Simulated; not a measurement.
# NdO2Ni2, r2SCAN: a self-consistent calculation at fixed positions

Program: an electronic-structure code (development build), plane waves with its own PAW datasets. The cell is a known structure type with other elements put in, at an estimated volume. It was generated, and needn't be a real material.

## Input

Lengths are in Å, energies in eV and positions fractional. Keys for the starting density, mixing and convergence are left out.

```yaml
crystal:
  lattice:
    - [0.0, 3.588375, 0.0]
    - [3.588375, 0.0, 0.0]
    - [1.794188, 1.794188, -4.306141]
  atoms:
    - { symbol: Nd, position: [0.0, 0.0, 0.0] }
    - { symbol: O, position: [0.375, 0.375, 0.25] }
    - { symbol: O, position: [0.625, 0.625, 0.75] }
    - { symbol: Ni, position: [0.75, 0.25, 0.5] }
    - { symbol: Ni, position: [0.25, 0.75, 0.5] }
kpoints:
  mp_grid: { grid: [5, 5, 4], shift: [0.0, 0.0, 0.5] }
magnetization:
  spin_polarized: false
scf:
  occupations: { method: fermi_dirac }
  lower_state_search: standard
hamiltonian:
  pseudopotentials: { kind: paw }
  xc: r2scan
basis:
  ecutwfc: 500
```

## Result

- Free energy: -20169.1120 eV per cell, -4033.8224 eV per atom (its zero depends on the PAW datasets)
- Energy extrapolated to zero smearing: -20168.9209 eV per cell
- Valence electrons: 62
- k-points at the start of the run: 50 (the crystal's symmetry wasn't imposed)
- Spin: not polarised

Electrons near each atom are the smooth valence density's integral over a sphere (radii in Å: Nd 1.40, O 0.95, Ni 1.38). The spheres may overlap, only waves up to 11 Å⁻¹ are summed, and the values aren't ionic charges.

| Atom | Electrons |
|---|---|
| Nd 1 | 11.64 |
| O 2 | 5.65 |
| O 3 | 5.65 |
| Ni 4 | 18.11 |
| Ni 5 | 18.11 |

Long-wave Fourier components of the smooth valence density, as its integral over the cell times exp(-iG·r), in electrons:

| h k l | d, Å | Re | Im |
|---|---|---|---|
| 0 0 1 | 4.306 | -21.8 | 0.00 |
| 0 1 1 | 3.312 | 0.73 | 0.00 |
| 1 0 1 | 3.312 | 0.73 | 0.00 |
| 0 1 0 | 3.312 | 0.73 | 0.00 |
| 1 0 0 | 3.312 | 0.73 | 0.00 |
| 1 -1 0 | 2.537 | -12.0 | 0.00 |
| 1 1 1 | 2.537 | -12.0 | 0.00 |
| 0 1 2 | 2.242 | 8.84 | 0.00 |
| 1 0 2 | 2.242 | 8.84 | 0.00 |
| 0 1 -1 | 2.242 | 8.84 | 0.00 |
| 1 0 -1 | 2.242 | 8.84 | 0.00 |
| 1 1 2 | 2.186 | 26.6 | 0.00 |
| 1 -1 1 | 2.186 | 26.6 | 0.00 |
| 1 -1 -1 | 2.186 | 26.6 | 0.00 |

This state isn't known to be the ground state.
